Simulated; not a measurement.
# Br6SnN2, PBE: a self-consistent calculation at fixed positions

Program: an electronic-structure code (development build), plane waves with its own PAW datasets. The cell is a known structure type with other elements put in, at an estimated volume. It was generated, and needn't be a real material.

## Input

Lengths are in Å, energies in eV and positions fractional. Keys for the starting density, mixing and convergence are left out.

```yaml
crystal:
  lattice:
    - [0.0, 4.839788, 4.839788]
    - [4.839788, 0.0, 4.839788]
    - [4.839788, 4.839788, 0.0]
  atoms:
    - { symbol: Br, position: [0.74535, 0.25465, 0.25465] }
    - { symbol: Br, position: [0.25465, 0.74535, 0.25465] }
    - { symbol: Br, position: [0.25465, 0.74535, 0.74535] }
    - { symbol: Br, position: [0.74535, 0.25465, 0.74535] }
    - { symbol: Br, position: [0.25465, 0.25465, 0.74535] }
    - { symbol: Br, position: [0.74535, 0.74535, 0.25465] }
    - { symbol: Sn, position: [0.5, 0.5, 0.5] }
    - { symbol: "N", position: [0.25, 0.25, 0.25] }
    - { symbol: "N", position: [0.75, 0.75, 0.75] }
kpoints:
  mp_grid: { grid: [3, 3, 3], shift: [0.0, 0.0, 0.0] }
magnetization:
  spin_polarized: false
scf:
  occupations: { method: fermi_dirac }
  lower_state_search: "off"
hamiltonian:
  pseudopotentials: { kind: paw }
  xc: pbe
basis:
  ecutwfc: 420
```

## Result

- Free energy: -23476.4697 eV per cell, -2608.4966 eV per atom (its zero depends on the PAW datasets)
- Energy extrapolated to zero smearing: -23476.1844 eV per cell
- Valence electrons: 66
- k-points at the start of the run: 4
- Spin: not polarised

Electrons near each atom are the smooth valence density's integral over a sphere (radii in Å: Br 1.40, Sn 1.40, N 1.02). The spheres may overlap, only waves up to 11 Å⁻¹ are summed, and the values aren't ionic charges.

| Atom | Electrons |
|---|---|
| Br 1 | 6.09 |
| Br 2 | 6.09 |
| Br 3 | 6.09 |
| Br 4 | 6.09 |
| Br 5 | 6.09 |
| Br 6 | 6.09 |
| Sn 7 | 12.95 |
| N 8 | 4.00 |
| N 9 | 4.00 |

Long-wave Fourier components of the smooth valence density, as its integral over the cell times exp(-iG·r), in electrons:

| h k l | d, Å | Re | Im |
|---|---|---|---|
| 0 0 1 | 5.588 | -12.5 | 0.00 |
| 0 1 0 | 5.588 | -12.5 | 0.00 |
| 1 0 0 | 5.588 | -12.5 | 0.00 |
| 1 1 1 | 5.588 | -12.5 | 0.00 |
| 0 1 1 | 4.840 | 12.2 | 0.00 |
| 1 0 1 | 4.840 | 12.2 | 0.00 |
| 1 1 0 | 4.840 | 12.2 | 0.00 |
| 0 1 -1 | 3.422 | 8.85 | 0.00 |
| 1 0 -1 | 3.422 | 8.85 | 0.00 |
| 1 1 2 | 3.422 | 8.85 | 0.00 |
| 1 -1 0 | 3.422 | 8.85 | 0.00 |
| 1 2 1 | 3.422 | 8.85 | 0.00 |
| 2 1 1 | 3.422 | 8.85 | 0.00 |
| 0 1 2 | 2.918 | -7.77 | 0.00 |

This state isn't known to be the ground state.
